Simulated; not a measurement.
# SbPdMn, a composed functional: a self-consistent calculation at fixed positions

Program: an electronic-structure code (development build), plane waves with its own PAW datasets. The cell is a known structure type with other elements put in, then strained and with its atoms displaced. It was generated, and needn't be a real material.

## Input

Lengths are in Å, energies in eV and positions fractional. Keys for the starting density, mixing and convergence are left out.

```yaml
crystal:
  lattice:
    - [-0.005987, 3.069765, 3.187059]
    - [3.03155, 0.037937, 3.143134]
    - [3.032147, 3.026438, 0.03734]
  atoms:
    - { symbol: Sb, position: [0.002394, 0.920283, 0.089048] }
    - { symbol: Pd, position: [0.313033, 0.241116, 0.25475], spin: 1.0 }
    - { symbol: Mn, position: [0.561552, 0.49794, 0.423322], spin: -4.5 }
kpoints:
  mp_grid: { grid: [3, 3, 3], shift: [0, 0, 0] }
magnetization:
  spin_polarized: true
scf:
  occupations: { method: fermi_dirac }
hamiltonian:
  pseudopotentials: { kind: paw }
  xc:
    exchange: pbe
    correlation: pbe
    exx: { coeff: 0.271, omega: 0.264 }
basis:
  ecutwfc: 420
```

## Result

The hybrid ran on the mesh above. Its free energy and density were then corrected to a 5×5×5 mesh, by adding the change that a PBE run showed between the two meshes.

- Free energy: -17363.5257 eV per cell, -5787.8419 eV per atom (its zero depends on the PAW datasets)
- Valence electrons: 48
- k-points at the start of the run: 14
- Spin: collinear
- Total spin moment of the cell: about -4.5 μB

Electrons near each atom are the smooth valence density's integral over a sphere (radii in Å: Sb 1.40, Pd 1.40, Mn 1.40). The spheres may overlap, only waves up to 11 Å⁻¹ are summed, and the values aren't ionic charges. The spin moments are the program's own, from other spheres that don't overlap.

| Atom | Electrons | Spin moment, μB |
|---|---|---|
| Sb 1 | 13.39 | 0.04 |
| Pd 2 | 17.79 | -0.13 |
| Mn 3 | 14.16 | -4.18 |

Long-wave Fourier components of the smooth valence density, as its integral over the cell times exp(-iG·r), in electrons:

| h k l | d, Å | Re | Im |
|---|---|---|---|
| 1 0 0 | 3.579 | -5.47 | -8.07 |
| 1 1 1 | 3.569 | 3.65 | 10.3 |
| 0 0 1 | 3.513 | -1.86 | -23.6 |
| 0 1 0 | 3.512 | -1.75 | -8.38 |
| 1 1 0 | 3.146 | 6.57 | 4.48 |
| 0 1 1 | 3.035 | 6.26 | 4.12 |
| 1 0 1 | 3.028 | 7.09 | 1.03 |
| 2 1 1 | 2.211 | 20.5 | -8.75 |
| 1 0 -1 | 2.186 | 18.6 | -5.94 |
| 1 2 1 | 2.182 | 21.9 | 1.05 |
| 0 1 -1 | 2.154 | 18.5 | 2.55 |
| 1 -1 0 | 2.146 | 20.2 | -9.79 |
| 1 1 2 | 2.142 | 19.3 | -2.43 |
| 2 1 0 | 1.899 | 4.27 | 12.4 |

This state isn't known to be the ground state.
